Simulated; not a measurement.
# Tm2ZrTeO6, PBE: a self-consistent calculation at fixed positions

Program: an electronic-structure code (development build), plane waves with its own PAW datasets. The cell is a known structure type with other elements put in, at an estimated volume. It was generated, and needn't be a real material.

## Input

Lengths are in Å, energies in eV and positions fractional. Keys for the starting density, mixing and convergence are left out.

```yaml
crystal:
  lattice:
    - [5.537116, 0.0, 0.0]
    - [-2.768558, 4.79529, 0.0]
    - [-2.768558, 1.59843, 4.941512]
  atoms:
    - { symbol: Tm, position: [0.29, 0.71, 0.87] }
    - { symbol: Tm, position: [0.76, 0.24, 0.28] }
    - { symbol: Zr, position: [0.993, 0.007, 0.979] }
    - { symbol: Te, position: [0.5, 0.5, 0.5] }
    - { symbol: O, position: [0.126, 0.278, 0.231] }
    - { symbol: O, position: [0.722, 0.617, 0.231] }
    - { symbol: O, position: [0.383, 0.874, 0.231] }
    - { symbol: O, position: [0.228, 0.386, 0.728] }
    - { symbol: O, position: [0.614, 0.114, 0.728] }
    - { symbol: O, position: [0.886, 0.772, 0.728] }
kpoints:
  mp_grid: { grid: [4, 4, 4], shift: [0.0, 0.0, 0.5] }
magnetization:
  spin_polarized: false
scf:
  occupations: { method: fermi_dirac }
  lower_state_search: "off"
hamiltonian:
  pseudopotentials: { kind: paw }
  xc: pbe
basis:
  ecutwfc: 420
```

## Result

- Free energy: -40399.2333 eV per cell, -4039.9233 eV per atom (its zero depends on the PAW datasets)
- Energy extrapolated to zero smearing: -40398.8882 eV per cell
- Valence electrons: 110
- k-points at the start of the run: 12
- Spin: not polarised

Electrons near each atom are the smooth valence density's integral over a sphere (radii in Å: Tm 1.40, Zr 1.40, Te 1.40, O 0.95). The spheres may overlap, only waves up to 11 Å⁻¹ are summed, and the values aren't ionic charges.

| Atom | Electrons |
|---|---|
| Tm 1 | 21.33 |
| Tm 2 | 21.37 |
| Zr 3 | 10.30 |
| Te 4 | 14.24 |
| O 5 | 5.77 |
| O 6 | 5.77 |
| O 7 | 5.77 |
| O 8 | 5.75 |
| O 9 | 5.75 |
| O 10 | 5.75 |

Long-wave Fourier components of the smooth valence density, as its integral over the cell times exp(-iG·r), in electrons:

| h k l | d, Å | Re | Im |
|---|---|---|---|
| 0 0 1 | 4.941 | 5.61 | -3.82 |
| 1 0 0 | 4.562 | -7.63 | 0.51 |
| 1 -1 -1 | 4.562 | -7.63 | -0.51 |
| 0 1 0 | 4.562 | -7.63 | -0.51 |
| 0 1 1 | 4.026 | -11.6 | 14.1 |
| 1 0 -1 | 4.026 | -11.6 | -14.1 |
| 1 -1 0 | 4.026 | -11.6 | 14.1 |
| 0 1 -1 | 2.932 | 34.9 | 15.0 |
| 1 0 1 | 2.932 | 34.9 | -15.0 |
| 1 -1 -2 | 2.932 | 34.9 | 15.0 |
| 1 1 0 | 2.769 | 32.0 | 0.29 |
| 2 -1 -1 | 2.769 | 32.0 | -0.29 |
| 1 -2 -1 | 2.769 | 32.0 | 0.29 |
| 1 0 -2 | 2.522 | -12.1 | -10.0 |

This state isn't known to be the ground state.
